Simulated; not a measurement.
# Cu2CaS2, HSE06: a self-consistent calculation at fixed positions

Program: an electronic-structure code (development build), plane waves with its own PAW datasets. The cell is strained, with displaced atoms. It was generated, and needn't be a real material.

## Input

Lengths are in Å, energies in eV and positions fractional. Keys for the starting density, mixing and convergence are left out.

```yaml
crystal:
  lattice:
    - [1.981436, 3.335636, 0.019992]
    - [-2.0003, 3.346528, 0.0279]
    - [-0.013091, 0.045778, 6.526873]
  atoms:
    - { symbol: Cu, position: [0.359402, 0.310703, 0.399968], spin: 1.0 }
    - { symbol: Cu, position: [0.712889, 0.636692, 0.584109], spin: 1.0 }
    - { symbol: Ca, position: [0.991988, 0.990802, 0.046947] }
    - { symbol: S, position: [0.311422, 0.333948, 0.759149] }
    - { symbol: S, position: [0.69246, 0.611773, 0.25552] }
kpoints:
  mp_grid: { grid: [3, 3, 2], shift: [0, 0, 0] }
magnetization:
  spin_polarized: true
scf:
  occupations: { method: fermi_dirac }
hamiltonian:
  pseudopotentials: { kind: paw }
  xc: hse06
basis:
  ecutwfc: 420
```

## Result

The hybrid ran on the mesh above. Its free energy and density were then corrected to a 5×5×3 mesh, by adding the change that a PBE run showed between the two meshes.

- Free energy: -16876.0194 eV per cell, -3375.2039 eV per atom (its zero depends on the PAW datasets)
- Valence electrons: 60
- k-points at the start of the run: 10
- Spin: collinear, with every site's spin moment under 0.01 μB

Electrons near each atom are the smooth valence density's integral over a sphere (radii in Å: Cu 1.40, Ca 1.40, S 1.32). The spheres may overlap, only waves up to 11 Å⁻¹ are summed, and the values aren't ionic charges.

| Atom | Electrons |
|---|---|
| Cu 1 | 18.73 |
| Cu 2 | 18.76 |
| Ca 3 | 8.57 |
| S 4 | 5.43 |
| S 5 | 5.69 |

Long-wave Fourier components of the smooth valence density, as its integral over the cell times exp(-iG·r), in electrons:

| h k l | d, Å | Re | Im |
|---|---|---|---|
| 0 0 1 | 6.526 | -21.6 | -3.89 |
| 0 1 0 | 3.429 | -13.7 | -3.00 |
| 1 0 0 | 3.412 | -9.48 | 3.41 |
| 1 1 0 | 3.341 | -13.2 | 1.19 |
| 0 0 2 | 3.263 | 11.0 | -1.58 |
| 0 1 1 | 3.049 | 8.70 | -0.99 |
| 1 0 1 | 3.029 | 7.10 | -1.04 |
| 0 1 -1 | 3.022 | 27.5 | 4.06 |
| 1 0 -1 | 3.019 | 24.5 | -5.20 |
| 1 1 1 | 2.991 | 27.4 | -1.88 |
| 1 1 -1 | 2.957 | 9.06 | 3.10 |
| 0 1 2 | 2.376 | 20.2 | 1.77 |
| 1 0 2 | 2.363 | 21.5 | -4.57 |
| 1 0 -2 | 2.354 | -19.8 | 11.0 |

This state isn't known to be the ground state.
